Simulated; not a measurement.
# Sb2U2, r2SCAN: a self-consistent calculation at fixed positions

Program: an electronic-structure code (development build), plane waves with its own PAW datasets. The cell matches entry 1539254 of the Crystallography Open Database, at 1.040 times its volume per atom.

## Input

Lengths are in Å, energies in eV and positions fractional. Keys for the starting density, mixing and convergence are left out.

```yaml
crystal:
  lattice:
    - [0.0, 6.25678495, 6.25678495]
    - [3.12839248, 0.0, 3.12839248]
    - [3.12839248, 3.12839248, 0.0]
  atoms:
    - { symbol: Sb, position: [0.0, 0.0, 0.0] }
    - { symbol: Sb, position: [0.5, 0.0, 0.0] }
    - { symbol: U, position: [0.25, 0.5, 0.5] }
    - { symbol: U, position: [0.75, 0.5, 0.5] }
kpoints:
  mp_grid: { grid: [3, 5, 5], shift: [0.0, 0.5, 0.5] }
magnetization:
  spin_polarized: true
scf:
  occupations: { method: cold, width: 0.1153 }
hamiltonian:
  pseudopotentials: { kind: paw }
  xc: r2scan
basis:
  ecutwfc: 500
```

## Result

- Free energy: -41199.3259 eV per cell, -10299.8315 eV per atom (its zero depends on the PAW datasets)
- Energy extrapolated to zero smearing: -41199.3314 eV per cell
- Valence electrons: 58
- k-points at the start of the run: 38 (the crystal's symmetry wasn't imposed)
- Spin: collinear
- Total spin moment of the cell: about 5.8 μB

Electrons near each atom are the smooth valence density's integral over a sphere (radii in Å: Sb 1.40, U 1.40). The spheres may overlap, only waves up to 11 Å⁻¹ are summed, and the values aren't ionic charges. The spin moments are the program's own, from other spheres that don't overlap.

| Atom | Electrons | Spin moment, μB |
|---|---|---|
| Sb 1 | 13.39 | -0.09 |
| Sb 2 | 13.39 | -0.09 |
| U 3 | 10.87 | 2.61 |
| U 4 | 10.87 | 2.61 |

Long-wave Fourier components of the smooth valence density, as the integral over the cell of the density times exp(-iG·r), in electrons:

| h k l | d, Å | Re | Im |
|---|---|---|---|
| 0 0 1 | 3.612 | 6.34 | 0.00 |
| 0 1 0 | 3.612 | 6.34 | 0.00 |
| 2 1 1 | 3.612 | 6.30 | 0.00 |
| 2 0 0 | 3.612 | 6.34 | 0.00 |
| 0 1 1 | 3.128 | 30.2 | 0.00 |
| 2 0 1 | 3.128 | 30.2 | 0.00 |
| 2 1 0 | 3.128 | 30.2 | 0.00 |
| 0 1 -1 | 2.212 | 19.0 | 0.00 |
| 2 1 2 | 2.212 | 19.0 | 0.00 |
| 2 2 1 | 2.212 | 19.0 | 0.00 |
| 2 0 -1 | 2.212 | 19.0 | 0.00 |
| 2 -1 0 | 2.212 | 19.0 | 0.00 |
| 4 1 1 | 2.212 | 19.0 | 0.00 |
| 2 2 2 | 1.887 | 7.18 | 0.00 |

This state isn't known to be the ground state. An open f shell has many self-consistent states, and a run often ends in a higher one.
